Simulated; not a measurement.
# HfSi, PBE: a self-consistent calculation at fixed positions

Program: an electronic-structure code (development build), plane waves with its own PAW datasets. The cell is a known structure type with other elements put in, then strained and with its atoms displaced. It was generated, and needn't be a real material.

## Input

Lengths are in Å, energies in eV and positions fractional. Keys for the starting density, mixing and convergence are left out.

```yaml
crystal:
  lattice:
    - [-0.001782, 2.731688, 2.728285]
    - [2.73127, -0.00229, 2.728793]
    - [2.730211, 2.731137, -0.001232]
  atoms:
    - { symbol: Hf, position: [0.970829, 0.983422, 0.02922] }
    - { symbol: Si, position: [0.435929, 0.547206, 0.44958] }
kpoints:
  mp_grid: { grid: [6, 6, 6], shift: [0.5, 0.5, 0.5] }
magnetization:
  spin_polarized: false
scf:
  occupations: { method: fermi_dirac }
  lower_state_search: "off"
hamiltonian:
  pseudopotentials: { kind: paw }
  xc: pbe
basis:
  ecutwfc: 420
```

## Result

- Free energy: -16357.7912 eV per cell, -8178.8956 eV per atom (its zero depends on the PAW datasets)
- Energy extrapolated to zero smearing: -16357.7828 eV per cell
- Valence electrons: 30
- k-points at the start of the run: 108
- Spin: not polarised

Electrons near each atom are the smooth valence density's integral over a sphere (radii in Å: Hf 1.40, Si 1.40). The spheres may overlap, only waves up to 11 Å⁻¹ are summed, and the values aren't ionic charges.

| Atom | Electrons |
|---|---|
| Hf 1 | 23.98 |
| Si 2 | 3.61 |

Long-wave Fourier components of the smooth valence density, as its integral over the cell times exp(-iG·r), in electrons:

| h k l | d, Å | Re | Im |
|---|---|---|---|
| 0 1 0 | 3.155 | 16.6 | 2.28 |
| 1 0 0 | 3.154 | 16.4 | 2.73 |
| 0 0 1 | 3.154 | 16.4 | -3.72 |
| 1 1 1 | 3.152 | 16.6 | 1.29 |
| 1 0 1 | 2.733 | 16.7 | 0.54 |
| 0 1 1 | 2.732 | 17.0 | -1.27 |
| 1 1 0 | 2.729 | 16.3 | 4.68 |
| 1 -1 0 | 1.933 | 11.6 | 0.92 |
| 0 1 -1 | 1.932 | 11.1 | 3.29 |
| 1 0 -1 | 1.931 | 10.8 | 4.17 |
| 1 1 2 | 1.931 | 11.6 | -0.92 |
| 1 2 1 | 1.930 | 11.4 | 2.40 |
| 2 1 1 | 1.930 | 11.1 | 3.27 |
| 1 -1 1 | 1.648 | 9.38 | -0.78 |

This state isn't known to be the ground state.
